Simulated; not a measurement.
# Ge2Fe2Dy, a composed functional: a self-consistent calculation at fixed positions

Program: an electronic-structure code (development build), plane waves with its own PAW datasets. The cell is strained, with displaced atoms. It was generated, and needn't be a real material.

## Input

Lengths are in Å, energies in eV and positions fractional. Keys for the starting density, mixing and convergence are left out.

```yaml
crystal:
  lattice:
    - [-0.013417, 3.964611, 0.032979]
    - [3.822219, -0.013417, -0.008555]
    - [1.915696, 1.932055, -5.079659]
  atoms:
    - { symbol: Ge, position: [0.38941, 0.389964, 0.241562] }
    - { symbol: Ge, position: [0.614866, 0.613914, 0.773657] }
    - { symbol: Fe, position: [0.749174, 0.234888, 0.512961] }
    - { symbol: Fe, position: [0.259845, 0.745017, 0.482279] }
    - { symbol: Dy, position: [0.000359, 0.990672, 0.997538] }
kpoints:
  mp_grid: { grid: [5, 5, 4], shift: [0.0, 0.0, 0.5] }
magnetization:
  spin_polarized: false
scf:
  occupations: { method: fermi_dirac }
  lower_state_search: standard
hamiltonian:
  pseudopotentials: { kind: paw }
  xc: { exchange: r2scan, correlation: pbe }
basis:
  ecutwfc: 500
```

## Result

- Free energy: -28187.8055 eV per cell, -5637.5611 eV per atom (its zero depends on the PAW datasets)
- Energy extrapolated to zero smearing: -28187.5852 eV per cell
- Valence electrons: 80
- k-points at the start of the run: 50
- Spin: not polarised

Electrons near each atom are the smooth valence density's integral over a sphere (radii in Å: Ge 1.40, Fe 1.40, Dy 1.40). The spheres may overlap, only waves up to 11 Å⁻¹ are summed, and the values aren't ionic charges.

| Atom | Electrons |
|---|---|
| Ge 1 | 13.62 |
| Ge 2 | 13.51 |
| Fe 3 | 15.96 |
| Fe 4 | 16.01 |
| Dy 5 | 17.87 |

Long-wave Fourier components of the smooth valence density, as its integral over the cell times exp(-iG·r), in electrons:

| h k l | d, Å | Re | Im |
|---|---|---|---|
| 0 0 1 | 5.091 | -9.23 | -0.28 |
| 1 0 0 | 3.715 | -2.91 | 0.22 |
| 1 0 1 | 3.673 | -2.85 | 1.17 |
| 0 1 1 | 3.583 | 0.44 | 2.10 |
| 0 1 0 | 3.573 | -1.31 | 1.09 |
| 1 -1 0 | 2.761 | 8.55 | 1.27 |
| 1 1 1 | 2.742 | 8.35 | -1.60 |
| 1 0 -1 | 2.600 | 24.1 | 0.04 |
| 1 0 2 | 2.557 | 25.1 | -0.85 |
| 0 0 2 | 2.546 | 14.0 | 2.61 |
| 0 1 2 | 2.543 | 18.4 | -0.50 |
| 0 1 -1 | 2.532 | 18.2 | 0.70 |
| 1 -1 -1 | 2.442 | 32.0 | -2.86 |
| 1 1 0 | 2.423 | 33.0 | 1.22 |

This state isn't known to be the ground state.
